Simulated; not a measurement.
# Ba2CuBrO2, HSE06: a self-consistent calculation at fixed positions

Program: an electronic-structure code (development build), plane waves with its own PAW datasets. The cell is strained, with displaced atoms. It was generated, and needn't be a real material.

## Input

Lengths are in Å, energies in eV and positions fractional. Keys for the starting density, mixing and convergence are left out.

```yaml
crystal:
  lattice:
    - [4.195016, 0.055096, -0.005846]
    - [-2.049794, 3.678882, 0.012038]
    - [-2.094993, 1.232037, 9.77073]
  atoms:
    - { symbol: Ba, position: [0.750745, 0.257159, 0.246447], spin: 0.0 }
    - { symbol: Ba, position: [0.254986, 0.765745, 0.757234], spin: 0.0 }
    - { symbol: Cu, position: [0.50311, 0.49572, 0.501907], spin: 1.0 }
    - { symbol: Br, position: [0.999557, 0.001962, 0.997407], spin: 0.0 }
    - { symbol: O, position: [0.424682, 0.550073, 0.311566], spin: 0.0 }
    - { symbol: O, position: [0.560248, 0.446885, 0.679934], spin: 0.0 }
kpoints:
  mp_grid: { grid: [3, 3, 1], shift: [0, 0, 0] }
magnetization:
  spin_polarized: true
scf:
  occupations: { method: fermi_dirac }
hamiltonian:
  pseudopotentials: { kind: paw }
  xc: hse06
basis:
  ecutwfc: 420
```

## Result

The hybrid ran on the mesh above. Its free energy and density were then corrected to a 5×5×2 mesh, by adding the change that a PBE run showed between the two meshes.

- Free energy: -22460.0411 eV per cell, -3743.3402 eV per atom (its zero depends on the PAW datasets)
- Valence electrons: 58
- k-points at the start of the run: 5
- Spin: collinear, with every site's spin moment under 0.01 μB

Electrons near each atom are the smooth valence density's integral over a sphere (radii in Å: Ba 1.40, Cu 1.40, Br 1.40, O 0.95). The spheres may overlap, only waves up to 11 Å⁻¹ are summed, and the values aren't ionic charges.

| Atom | Electrons |
|---|---|
| Ba 1 | 7.41 |
| Ba 2 | 7.39 |
| Cu 3 | 19.28 |
| Br 4 | 6.16 |
| O 5 | 5.70 |
| O 6 | 5.74 |

Long-wave Fourier components of the smooth valence density, as its integral over the cell times exp(-iG·r), in electrons:

| h k l | d, Å | Re | Im |
|---|---|---|---|
| 0 0 1 | 9.765 | -16.1 | 0.18 |
| 0 0 2 | 4.882 | 1.83 | -0.35 |
| 0 1 0 | 3.674 | -21.3 | -0.59 |
| 1 0 0 | 3.662 | -21.3 | -0.12 |
| 0 1 1 | 3.596 | 17.2 | 1.27 |
| 1 -1 -1 | 3.585 | -21.6 | 0.40 |
| 1 0 -1 | 3.579 | 17.9 | 0.03 |
| 1 -1 0 | 3.501 | 17.7 | -0.85 |
| 0 1 -1 | 3.300 | 27.6 | -0.01 |
| 1 0 1 | 3.296 | 26.5 | -0.65 |
| 0 0 3 | 3.255 | -3.42 | 1.50 |
| 1 -1 -2 | 3.244 | 26.3 | 0.19 |
| 0 1 2 | 3.139 | -8.52 | 0.34 |
| 1 0 -2 | 3.123 | -9.11 | -0.18 |

This state isn't known to be the ground state.
